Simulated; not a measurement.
# NaCrO2, PBE: a self-consistent calculation at fixed positions

Program: an electronic-structure code (development build), plane waves with its own PAW datasets. The cell is a known structure type with other elements put in, at an estimated volume. It was generated, and needn't be a real material.

## Input

Lengths are in Å, energies in eV and positions fractional. Keys for the starting density, mixing and convergence are left out.

```yaml
crystal:
  lattice:
    - [3.035423, 0.0, 0.0]
    - [-1.517712, 2.628757, 0.0]
    - [0.0, -1.752502, 5.199653]
  atoms:
    - { symbol: Na, position: [0.5, 0.0, 0.5] }
    - { symbol: Cr, position: [0.0, 0.0, 0.0] }
    - { symbol: O, position: [0.262, 0.524, 0.786] }
    - { symbol: O, position: [0.738, 0.476, 0.214] }
kpoints:
  mp_grid: { grid: [7, 7, 4], shift: [0.0, 0.5, 0.0] }
magnetization:
  spin_polarized: false
scf:
  occupations: { method: fermi_dirac, width: 0.0244 }
  lower_state_search: "off"
hamiltonian:
  pseudopotentials: { kind: paw }
  xc: pbe
basis:
  ecutwfc: 420
```

## Result

- Free energy: -6000.2129 eV per cell, -1500.0532 eV per atom (its zero depends on the PAW datasets)
- Energy extrapolated to zero smearing: -6000.2082 eV per cell
- Valence electrons: 35
- k-points at the start of the run: 60
- Spin: not polarised

Electrons near each atom are the smooth valence density's integral over a sphere (radii in Å: Na 1.40, Cr 1.40, O 0.95). The spheres may overlap, only waves up to 11 Å⁻¹ are summed, and the values aren't ionic charges.

| Atom | Electrons |
|---|---|
| Na 1 | 8.65 |
| Cr 2 | 13.66 |
| O 3 | 5.67 |
| O 4 | 5.67 |

Long-wave Fourier components of the smooth valence density, as its integral over the cell times exp(-iG·r), in electrons:

| h k l | d, Å | Re | Im |
|---|---|---|---|
| 0 0 1 | 5.200 | 6.44 | 0.00 |
| 0 0 2 | 2.600 | 7.32 | 0.00 |
| 0 1 -1 | 2.592 | 1.54 | 0.00 |
| 1 0 0 | 2.592 | 1.54 | 0.00 |
| 1 -1 0 | 2.592 | 1.54 | 0.00 |
| 0 1 0 | 2.491 | 6.59 | 0.00 |
| 1 0 -1 | 2.491 | 6.59 | 0.00 |
| 1 -1 1 | 2.491 | 6.59 | 0.00 |
| 0 1 -2 | 2.180 | 19.3 | 0.00 |
| 1 0 1 | 2.180 | 19.3 | 0.00 |
| 1 -1 -1 | 2.180 | 19.3 | 0.00 |
| 1 -1 2 | 2.010 | -0.89 | 0.00 |
| 0 1 1 | 2.010 | -0.89 | 0.00 |
| 1 0 -2 | 2.010 | -0.89 | 0.00 |

This state isn't known to be the ground state.
